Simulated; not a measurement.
# Al2Ge2Ta4S8, r2SCAN: a self-consistent calculation at fixed positions

Program: an electronic-structure code (development build), plane waves with its own PAW datasets. The cell is a known structure type with other elements put in, at an estimated volume. It was generated, and needn't be a real material.

## Input

Lengths are in Å, energies in eV and positions fractional. Keys for the starting density, mixing and convergence are left out.

```yaml
crystal:
  lattice:
    - [7.799242, 0.0, 0.0]
    - [0.0, 6.904548, 0.0]
    - [0.0, 0.0, 6.419704]
  atoms:
    - { symbol: Al, position: [0.0, 0.85255, 0.37172] }
    - { symbol: Al, position: [0.5, 0.14745, 0.87172] }
    - { symbol: Ge, position: [0.5, 0.82613, 0.37507] }
    - { symbol: Ge, position: [0.0, 0.17387, 0.87507] }
    - { symbol: Ta, position: [0.7546, 0.6689, 0.877] }
    - { symbol: Ta, position: [0.7454, 0.3311, 0.377] }
    - { symbol: Ta, position: [0.2454, 0.6689, 0.877] }
    - { symbol: Ta, position: [0.2546, 0.3311, 0.377] }
    - { symbol: S, position: [0.0, 0.86589, 0.77174] }
    - { symbol: S, position: [0.5, 0.13411, 0.27174] }
    - { symbol: S, position: [0.72929, 0.66872, 0.25376] }
    - { symbol: S, position: [0.77071, 0.33128, 0.75376] }
    - { symbol: S, position: [0.27071, 0.66872, 0.25376] }
    - { symbol: S, position: [0.22929, 0.33128, 0.75376] }
    - { symbol: S, position: [0.5, 0.80719, 0.72108] }
    - { symbol: S, position: [0.0, 0.19281, 0.22108] }
kpoints:
  mp_grid: { grid: [3, 3, 3], shift: [0.0, 0.5, 0.5] }
magnetization:
  spin_polarized: false
scf:
  occupations: { method: methfessel_paxton, width: 0.0111 }
  lower_state_search: "off"
hamiltonian:
  pseudopotentials: { kind: paw }
  xc: r2scan
basis:
  ecutwfc: 500
```

## Result

- Free energy: -56707.7299 eV per cell, -3544.2331 eV per atom (its zero depends on the PAW datasets)
- Energy extrapolated to zero smearing: -56707.7296 eV per cell
- Valence electrons: 134
- k-points at the start of the run: 8
- Spin: not polarised

Electrons near each atom are the smooth valence density's integral over a sphere (radii in Å: Al 1.40, Ge 1.40, Ta 1.40, S 1.32). The spheres may overlap, only waves up to 11 Å⁻¹ are summed, and the values aren't ionic charges.

| Atom | Electrons |
|---|---|
| Al 1 | 1.83 |
| Al 2 | 1.83 |
| Ge 3 | 13.45 |
| Ge 4 | 13.45 |
| Ta 5 | 11.19 |
| Ta 6 | 11.19 |
| Ta 7 | 11.19 |
| Ta 8 | 11.19 |
| S 9 | 5.60 |
| S 10 | 5.60 |
| S 11 | 5.59 |
| S 12 | 5.59 |
| S 13 | 5.59 |
| S 14 | 5.59 |
| S 15 | 5.63 |
| S 16 | 5.63 |

Long-wave Fourier components of the smooth valence density, as its integral over the cell times exp(-iG·r), in electrons:

| h k l | d, Å | Re | Im |
|---|---|---|---|
| 0 1 0 | 6.904 | -7.22 | 0.00 |
| 1 1 0 | 5.170 | 0.00 | -21.4 |
| 1 -1 0 | 5.170 | 0.00 | 21.4 |
| 1 0 1 | 4.957 | 18.3 | 17.6 |
| 1 0 -1 | 4.957 | 18.3 | -17.6 |
| 0 1 1 | 4.702 | -6.25 | 6.78 |
| 0 1 -1 | 4.702 | 6.25 | 6.78 |
| 1 1 1 | 4.027 | 7.02 | 7.25 |
| 1 1 -1 | 4.027 | 7.02 | -7.25 |
| 1 -1 1 | 4.027 | 7.02 | 7.25 |
| 1 -1 -1 | 4.027 | 7.02 | -7.25 |
| 2 0 0 | 3.900 | -9.13 | 0.00 |
| 0 2 0 | 3.452 | -40.3 | 0.00 |
| 2 1 0 | 3.396 | 37.0 | 0.00 |

This state isn't known to be the ground state.
